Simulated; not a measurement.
# PbNiO3, revPBE0: a self-consistent calculation at fixed positions

Program: an electronic-structure code (development build), plane waves with its own PAW datasets. The cell is a known structure type with other elements put in, at an estimated volume. It was generated, and needn't be a real material.

## Input

Lengths are in Å, energies in eV and positions fractional. Keys for the starting density, mixing and convergence are left out.

```yaml
crystal:
  lattice:
    - [3.88297, 0.0, 0.0]
    - [0.0, 3.88297, 0.0]
    - [0.0, 0.0, 4.132554]
  atoms:
    - { symbol: Pb, position: [0.0, 0.0, 0.0], spin: 0.0 }
    - { symbol: Ni, position: [0.5, 0.5, 0.539], spin: 2.0 }
    - { symbol: O, position: [0.5, 0.5, 0.114], spin: 0.0 }
    - { symbol: O, position: [0.5, 0.0, 0.617], spin: 0.0 }
    - { symbol: O, position: [0.0, 0.5, 0.617], spin: 0.0 }
kpoints:
  mp_grid: { grid: [5, 5, 4], shift: [0, 0, 0] }
magnetization:
  spin_polarized: true
scf:
  occupations: { method: fermi_dirac }
hamiltonian:
  pseudopotentials: { kind: paw }
  xc: revpbe0
basis:
  ecutwfc: 420
```

## Result

- Free energy: -19455.6416 eV per cell, -3891.1283 eV per atom (its zero depends on the PAW datasets)
- Energy extrapolated to zero smearing: -19455.6356 eV per cell
- Valence electrons: 50
- k-points at the start of the run: 18
- Spin: collinear
- Total spin moment of the cell: about 0.0 μB

Electrons near each atom are the smooth valence density's integral over a sphere (radii in Å: Pb 1.40, Ni 1.38, O 0.95). The spheres may overlap, only waves up to 11 Å⁻¹ are summed, and the values aren't ionic charges. The spin moments are the program's own, from other spheres that don't overlap.

| Atom | Electrons | Spin moment, μB |
|---|---|---|
| Pb 1 | 11.72 | -0.08 |
| Ni 2 | 18.26 | 1.02 |
| O 3 | 5.59 | -0.41 |
| O 4 | 5.61 | -0.28 |
| O 5 | 5.61 | -0.28 |

Long-wave Fourier components of the smooth valence density, as its integral over the cell times exp(-iG·r), in electrons:

| h k l | d, Å | Re | Im |
|---|---|---|---|
| 0 0 1 | 4.133 | -8.80 | 7.15 |
| 0 1 0 | 3.883 | -10.6 | 0.00 |
| 1 0 0 | 3.883 | -10.6 | 0.00 |
| 0 1 1 | 2.830 | 16.4 | -0.32 |
| 0 1 -1 | 2.830 | 16.3 | 0.30 |
| 1 0 1 | 2.830 | 16.3 | -0.30 |
| 1 0 -1 | 2.830 | 16.4 | 0.32 |
| 1 1 0 | 2.746 | 15.3 | 0.00 |
| 1 -1 0 | 2.746 | 15.3 | 0.00 |
| 1 1 1 | 2.287 | 2.10 | -4.35 |
| 1 1 -1 | 2.287 | 2.10 | 4.35 |
| 1 -1 1 | 2.287 | 2.16 | -4.39 |
| 1 -1 -1 | 2.287 | 2.11 | 4.35 |
| 0 0 2 | 2.066 | 15.1 | -14.4 |

This state isn't known to be the ground state.
